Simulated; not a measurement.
# LiBr, r2SCAN: a self-consistent calculation at fixed positions

Program: an electronic-structure code (development build), plane waves with its own PAW datasets. The cell is a known structure type with other elements put in, then strained and with its atoms displaced. It was generated, and needn't be a real material.

## Input

Lengths are in Å, energies in eV and positions fractional. Keys for the starting density, mixing and convergence are left out.

```yaml
crystal:
  lattice:
    - [-0.007537, 2.719847, 2.706459]
    - [2.709728, -0.012489, 2.711411]
    - [2.700291, 2.715363, -0.003052]
  atoms:
    - { symbol: Li, position: [0.88456, 0.100795, 0.003347] }
    - { symbol: Br, position: [0.47584, 0.494321, 0.488579] }
kpoints:
  mp_grid: { grid: [6, 6, 6], shift: [0.5, 0.0, 0.0] }
magnetization:
  spin_polarized: false
scf:
  occupations: { method: gaussian, width: 0.0762 }
  lower_state_search: "off"
hamiltonian:
  pseudopotentials: { kind: paw }
  xc: r2scan
basis:
  ecutwfc: 500
```

## Result

- Free energy: -3001.3901 eV per cell, -1500.6951 eV per atom (its zero depends on the PAW datasets)
- Energy extrapolated to zero smearing: -3001.3901 eV per cell
- Valence electrons: 10
- k-points at the start of the run: 108
- Spin: not polarised

Electrons near each atom are the smooth valence density's integral over a sphere (radii in Å: Li 1.40, Br 1.40). The spheres may overlap, only waves up to 11 Å⁻¹ are summed, and the values aren't ionic charges.

| Atom | Electrons |
|---|---|
| Li 1 | 2.69 |
| Br 2 | 6.19 |

Long-wave Fourier components of the smooth valence density, as the integral over the cell of the density times exp(-iG·r), in electrons:

| h k l | d, Å | Re | Im |
|---|---|---|---|
| 0 1 0 | 3.145 | -1.68 | -1.26 |
| 1 0 0 | 3.137 | -1.75 | 0.79 |
| 0 0 1 | 3.130 | -1.29 | -0.27 |
| 1 1 1 | 3.125 | -1.19 | -0.69 |
| 1 0 1 | 2.724 | 3.61 | 1.65 |
| 1 1 0 | 2.711 | 4.01 | 0.59 |
| 0 1 1 | 2.709 | 3.66 | -0.81 |
| 1 -1 0 | 1.927 | 0.87 | 1.50 |
| 0 1 -1 | 1.924 | 1.78 | -0.87 |
| 2 1 1 | 1.919 | 1.54 | 1.28 |
| 1 2 1 | 1.917 | 1.77 | -0.62 |
| 1 0 -1 | 1.915 | 1.62 | 1.04 |
| 1 1 2 | 1.915 | 1.97 | 0.25 |
| 1 -1 1 | 1.645 | 0.25 | 1.30 |

This state isn't known to be the ground state.
